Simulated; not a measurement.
# AsTm, PBE: a self-consistent calculation at fixed positions

Program: an electronic-structure code (development build), plane waves with its own PAW datasets. The cell is a known structure type with other elements put in, then strained and with its atoms displaced. It was generated, and needn't be a real material.

## Input

Lengths are in Å, energies in eV and positions fractional. Keys for the starting density, mixing and convergence are left out.

```yaml
crystal:
  lattice:
    - [-0.045002, 3.007357, 3.082795]
    - [2.913513, 0.102248, 2.935546]
    - [2.91758, 2.864174, 0.098181]
  atoms:
    - { symbol: As, position: [0.992224, 0.979552, 0.006228] }
    - { symbol: Tm, position: [0.498975, 0.485229, 0.514243] }
kpoints:
  mp_grid: { grid: [5, 6, 6], shift: [0.5, 0.5, 0.0] }
magnetization:
  spin_polarized: false
scf:
  occupations: { method: fermi_dirac }
  lower_state_search: "off"
hamiltonian:
  pseudopotentials: { kind: paw }
  xc: pbe
basis:
  ecutwfc: 420
```

## Result

- Free energy: -17769.9256 eV per cell, -8884.9628 eV per atom (its zero depends on the PAW datasets)
- Energy extrapolated to zero smearing: -17769.7374 eV per cell
- Valence electrons: 38
- k-points at the start of the run: 90
- Spin: not polarised

Electrons near each atom are the smooth valence density's integral over a sphere (radii in Å: As 1.40, Tm 1.40). The spheres may overlap, only waves up to 11 Å⁻¹ are summed, and the values aren't ionic charges.

| Atom | Electrons |
|---|---|
| As 1 | 14.14 |
| Tm 2 | 20.82 |

Long-wave Fourier components of the smooth valence density, as its integral over the cell times exp(-iG·r), in electrons:

| h k l | d, Å | Re | Im |
|---|---|---|---|
| 1 0 0 | 3.508 | -5.95 | 0.44 |
| 1 1 1 | 3.438 | -6.01 | 1.36 |
| 0 0 1 | 3.285 | -5.76 | 1.06 |
| 0 1 0 | 3.280 | -5.83 | -0.16 |
| 1 1 0 | 2.952 | 25.3 | 3.31 |
| 0 1 1 | 2.938 | 25.4 | 0.94 |
| 1 0 1 | 2.877 | 25.1 | -1.17 |
| 2 1 1 | 2.152 | 19.9 | 1.62 |
| 1 0 -1 | 2.099 | 19.5 | 1.82 |
| 1 -1 0 | 2.069 | 19.3 | -1.62 |
| 1 2 1 | 2.066 | 19.0 | 3.17 |
| 1 1 2 | 2.042 | 19.0 | -0.22 |
| 0 1 -1 | 1.979 | 18.3 | 3.26 |
| 2 1 0 | 1.829 | -4.29 | 0.32 |

This state isn't known to be the ground state.
